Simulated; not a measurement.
# RhLa2In8, r2SCAN: a self-consistent calculation at fixed positions

Program: an electronic-structure code (development build), plane waves with its own PAW datasets. The cell is a known structure type with other elements put in, at an estimated volume. It was generated, and needn't be a real material.

## Input

Lengths are in Å, energies in eV and positions fractional. Keys for the starting density, mixing and convergence are left out.

```yaml
crystal:
  lattice:
    - [4.730332, 0.0, 0.0]
    - [0.0, 4.730332, 0.0]
    - [0.0, 0.0, 12.375659]
  atoms:
    - { symbol: Rh, position: [0.0, 0.0, 0.5] }
    - { symbol: La, position: [0.0, 0.0, 0.80526] }
    - { symbol: La, position: [0.0, 0.0, 0.19474] }
    - { symbol: In, position: [0.5, 0.0, 0.0] }
    - { symbol: In, position: [0.0, 0.5, 0.0] }
    - { symbol: In, position: [0.0, 0.5, 0.61836] }
    - { symbol: In, position: [0.5, 0.0, 0.61836] }
    - { symbol: In, position: [0.0, 0.5, 0.38164] }
    - { symbol: In, position: [0.5, 0.0, 0.38164] }
    - { symbol: In, position: [0.5, 0.5, 0.80366] }
    - { symbol: In, position: [0.5, 0.5, 0.19634] }
kpoints:
  mp_grid: { grid: [4, 4, 2], shift: [0.0, 0.0, 0.0] }
magnetization:
  spin_polarized: false
scf:
  occupations: { method: gaussian, width: 0.0252 }
  lower_state_search: "off"
hamiltonian:
  pseudopotentials: { kind: paw }
  xc: r2scan
basis:
  ecutwfc: 500
```

## Result

- Free energy: -63845.5844 eV per cell, -5804.1440 eV per atom (its zero depends on the PAW datasets)
- Energy extrapolated to zero smearing: -63845.5831 eV per cell
- Valence electrons: 143
- k-points at the start of the run: 12
- Spin: not polarised

Electrons near each atom are the smooth valence density's integral over a sphere (radii in Å: Rh 1.40, La 1.40, In 1.40). The spheres may overlap, only waves up to 11 Å⁻¹ are summed, and the values aren't ionic charges.

| Atom | Electrons |
|---|---|
| Rh 1 | 16.30 |
| La 2 | 8.25 |
| La 3 | 8.25 |
| In 4 | 11.44 |
| In 5 | 11.44 |
| In 6 | 11.50 |
| In 7 | 11.50 |
| In 8 | 11.50 |
| In 9 | 11.50 |
| In 10 | 11.47 |
| In 11 | 11.47 |

Long-wave Fourier components of the smooth valence density, as its integral over the cell times exp(-iG·r), in electrons:

| h k l | d, Å | Re | Im |
|---|---|---|---|
| 0 0 1 | 12.376 | -13.1 | 0.00 |
| 0 0 2 | 6.188 | 10.9 | 0.00 |
| 0 1 0 | 4.730 | 7.81 | 0.00 |
| 1 0 0 | 4.730 | 7.81 | 0.00 |
| 0 1 1 | 4.419 | -15.8 | 0.00 |
| 0 1 -1 | 4.419 | -15.8 | 0.00 |
| 1 0 1 | 4.419 | -15.8 | 0.00 |
| 1 0 -1 | 4.419 | -15.8 | 0.00 |
| 0 0 3 | 4.125 | 2.28 | 0.00 |
| 0 1 2 | 3.758 | 18.3 | 0.00 |
| 0 1 -2 | 3.758 | 18.3 | 0.00 |
| 1 0 2 | 3.758 | 18.3 | 0.00 |
| 1 0 -2 | 3.758 | 18.3 | 0.00 |
| 1 1 0 | 3.345 | -12.1 | 0.00 |

This state isn't known to be the ground state.
